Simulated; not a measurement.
# Ni2N3C4S4, PBE: a self-consistent calculation at fixed positions

Program: an electronic-structure code (development build), plane waves with its own PAW datasets. The cell is a crystal's, with a point defect. It was generated, and needn't be a real material.

## Input

Lengths are in Å, energies in eV and positions fractional. Keys for the starting density, mixing and convergence are left out.

```yaml
crystal:
  lattice:
    - [3.55339, 1.815322, 5.972575]
    - [5.387336, -1.859418, 0.073751]
    - [1.850236, 3.810228, -5.977114]
  atoms:
    - { symbol: Ni, position: [0.005897, 0.995198, 0.998071] }
    - { symbol: Ni, position: [0.500179, 0.49674, 0.507278] }
    - { symbol: "N", position: [0.018338, 0.711414, 0.85296] }
    - { symbol: "N", position: [0.517744, 0.229266, 0.338753] }
    - { symbol: "N", position: [0.478118, 0.780859, 0.659183] }
    - { symbol: C, position: [0.483684, 0.037736, 0.285404] }
    - { symbol: C, position: [9.6e-05, 0.542969, 0.782533] }
    - { symbol: C, position: [0.011934, 0.460295, 0.226262] }
    - { symbol: C, position: [0.51514, 0.960881, 0.722451] }
    - { symbol: S, position: [0.429272, 0.80784, 0.181565] }
    - { symbol: S, position: [0.937769, 0.300765, 0.684914] }
    - { symbol: S, position: [0.074789, 0.676278, 0.323] }
    - { symbol: S, position: [0.557458, 0.205426, 0.818384] }
kpoints:
  mp_grid: { grid: [3, 4, 3], shift: [0.5, 0.0, 0.5] }
magnetization:
  spin_polarized: false
scf:
  occupations: { method: fermi_dirac }
  lower_state_search: "off"
hamiltonian:
  pseudopotentials: { kind: paw }
  xc: pbe
basis:
  ecutwfc: 420
```

## Result

- Free energy: -17435.7245 eV per cell, -1341.2096 eV per atom (its zero depends on the PAW datasets)
- Energy extrapolated to zero smearing: -17435.5351 eV per cell
- Valence electrons: 91
- k-points at the start of the run: 19
- Spin: not polarised

Electrons near each atom are the smooth valence density's integral over a sphere (radii in Å: Ni 1.38, N 1.02, C 1.06, S 1.32). The spheres may overlap, only waves up to 11 Å⁻¹ are summed, and the values aren't ionic charges.

| Atom | Electrons |
|---|---|
| Ni 1 | 17.33 |
| Ni 2 | 17.55 |
| N 3 | 5.40 |
| N 4 | 5.10 |
| N 5 | 5.17 |
| C 6 | 4.52 |
| C 7 | 4.86 |
| C 8 | 3.64 |
| C 9 | 4.59 |
| S 10 | 5.60 |
| S 11 | 5.50 |
| S 12 | 5.71 |
| S 13 | 5.56 |

Long-wave Fourier components of the smooth valence density, as its integral over the cell times exp(-iG·r), in electrons:

| h k l | d, Å | Re | Im |
|---|---|---|---|
| 0 0 1 | 6.393 | -2.26 | 4.68 |
| 1 0 -1 | 5.955 | 42.2 | -3.91 |
| 1 0 0 | 5.766 | -4.45 | -2.18 |
| 1 1 0 | 5.165 | 19.7 | 4.64 |
| 0 1 0 | 5.038 | -0.27 | 3.92 |
| 0 1 1 | 4.611 | 31.0 | 2.48 |
| 1 1 -1 | 4.367 | -3.05 | 1.30 |
| 1 1 1 | 3.740 | 3.03 | 2.64 |
| 1 0 -2 | 3.645 | 2.28 | -5.40 |
| 0 1 -1 | 3.520 | 28.6 | 3.66 |
| 1 0 1 | 3.516 | 28.0 | 1.80 |
| 1 -1 -1 | 3.476 | 3.50 | -3.34 |
| 2 1 -1 | 3.444 | 25.0 | 1.82 |
| 2 0 -1 | 3.295 | -1.15 | -5.55 |

This state isn't known to be the ground state.
